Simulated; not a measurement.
# C2Cl2, PBE: a self-consistent calculation at fixed positions

Program: an electronic-structure code (development build), plane waves with its own PAW datasets. The cell is a known structure type with other elements put in, then strained and with its atoms displaced. It was generated, and needn't be a real material.

## Input

Lengths are in Å, energies in eV and positions fractional. Keys for the starting density, mixing and convergence are left out.

```yaml
crystal:
  lattice:
    - [0.043878, 3.885202, -0.048193]
    - [3.644895, -1.900808, 0.048783]
    - [2.469967, 2.061722, -7.334522]
  atoms:
    - { symbol: C, position: [0.463063, 0.685887, 0.747346] }
    - { symbol: C, position: [0.508203, 0.28092, 0.233428] }
    - { symbol: Cl, position: [0.053592, 0.102198, 0.988588] }
    - { symbol: Cl, position: [0.97333, 0.474166, 0.531305] }
kpoints:
  mp_grid: { grid: [6, 5, 3], shift: [0.0, 0.5, 0.5] }
magnetization:
  spin_polarized: false
scf:
  occupations: { method: fermi_dirac }
  lower_state_search: "off"
hamiltonian:
  pseudopotentials: { kind: paw }
  xc: pbe
basis:
  ecutwfc: 420
```

## Result

- Free energy: -2647.5383 eV per cell, -661.8846 eV per atom (its zero depends on the PAW datasets)
- Energy extrapolated to zero smearing: -2647.4125 eV per cell
- Valence electrons: 22
- k-points at the start of the run: 46
- Spin: not polarised

Electrons near each atom are the smooth valence density's integral over a sphere (radii in Å: C 1.06, Cl 1.28). The spheres may overlap, only waves up to 11 Å⁻¹ are summed, and the values aren't ionic charges.

| Atom | Electrons |
|---|---|
| C 1 | 2.80 |
| C 2 | 2.77 |
| Cl 3 | 5.95 |
| Cl 4 | 5.92 |

Long-wave Fourier components of the smooth valence density, as its integral over the cell times exp(-iG·r), in electrons:

| h k l | d, Å | Re | Im |
|---|---|---|---|
| 0 0 1 | 7.325 | 0.37 | 1.68 |
| 0 0 2 | 3.663 | 3.40 | -1.65 |
| 0 1 1 | 3.612 | 3.21 | -3.23 |
| 0 1 0 | 3.485 | -2.12 | -3.27 |
| 1 0 1 | 3.459 | 0.27 | -0.88 |
| 1 -1 0 | 3.383 | 0.48 | 1.16 |
| 1 0 0 | 3.203 | 2.93 | -1.00 |
| 1 -1 1 | 3.198 | 2.88 | 0.46 |
| 1 0 2 | 3.058 | 10.9 | -0.60 |
| 0 1 2 | 3.040 | 0.47 | -0.66 |
| 1 -1 -1 | 2.959 | 10.4 | 1.17 |
| 0 1 -1 | 2.825 | 8.76 | -0.87 |
| 1 -1 2 | 2.622 | -0.84 | 2.15 |
| 1 0 -1 | 2.593 | -0.63 | -2.04 |

This state isn't known to be the ground state.
